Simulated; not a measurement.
# La2Au2Ge2, PBE: a self-consistent calculation at fixed positions

Program: an electronic-structure code (development build), plane waves with its own PAW datasets. The cell is strained, with displaced atoms. It was generated, and needn't be a real material.

## Input

Lengths are in Å, energies in eV and positions fractional. Keys for the starting density, mixing and convergence are left out.

```yaml
crystal:
  lattice:
    - [4.48465, 0.0032, 0.002758]
    - [-2.239554, 3.879449, -0.004128]
    - [0.005044, -0.005804, 8.181339]
  atoms:
    - { symbol: La, position: [0.003091, 0.010009, 0.011294] }
    - { symbol: La, position: [0.006226, 0.996833, 0.508456] }
    - { symbol: Au, position: [0.321315, 0.660422, 0.246102] }
    - { symbol: Au, position: [0.649176, 0.312968, 0.74569] }
    - { symbol: Ge, position: [0.323861, 0.667544, 0.780731] }
    - { symbol: Ge, position: [0.668691, 0.335961, 0.276527] }
kpoints:
  mp_grid: { grid: [5, 5, 3], shift: [0.5, 0.0, 0.0] }
magnetization:
  spin_polarized: false
scf:
  occupations: { method: fermi_dirac }
  lower_state_search: "off"
hamiltonian:
  pseudopotentials: { kind: paw }
  xc: pbe
basis:
  ecutwfc: 420
```

## Result

- Free energy: -47394.0908 eV per cell, -7899.0151 eV per atom (its zero depends on the PAW datasets)
- Energy extrapolated to zero smearing: -47394.0606 eV per cell
- Valence electrons: 88
- k-points at the start of the run: 38
- Spin: not polarised

Electrons near each atom are the smooth valence density's integral over a sphere (radii in Å: La 1.40, Au 1.40, Ge 1.40). The spheres may overlap, only waves up to 11 Å⁻¹ are summed, and the values aren't ionic charges.

| Atom | Electrons |
|---|---|
| La 1 | 8.20 |
| La 2 | 8.18 |
| Au 3 | 17.99 |
| Au 4 | 17.98 |
| Ge 5 | 13.08 |
| Ge 6 | 13.09 |

Long-wave Fourier components of the smooth valence density, as the integral over the cell of the density times exp(-iG·r), in electrons:

| h k l | d, Å | Re | Im |
|---|---|---|---|
| 0 0 1 | 8.181 | 0.29 | -0.23 |
| 0 0 2 | 4.091 | -37.9 | 4.94 |
| 1 0 0 | 3.885 | -13.4 | -1.94 |
| 0 1 0 | 3.881 | -12.7 | -1.22 |
| 1 -1 0 | 3.881 | -15.0 | -0.63 |
| 1 0 1 | 3.510 | -4.21 | -5.62 |
| 1 0 -1 | 3.509 | 4.26 | -2.14 |
| 1 -1 1 | 3.509 | 4.68 | 3.90 |
| 0 1 -1 | 3.508 | -5.60 | 1.41 |
| 0 1 1 | 3.505 | 5.29 | 5.60 |
| 1 -1 -1 | 3.504 | -5.16 | 4.82 |
| 1 -1 2 | 2.818 | 27.4 | -3.25 |
| 1 0 2 | 2.818 | 26.9 | -2.48 |
| 0 1 -2 | 2.817 | 26.5 | 4.45 |

This state isn't known to be the ground state.
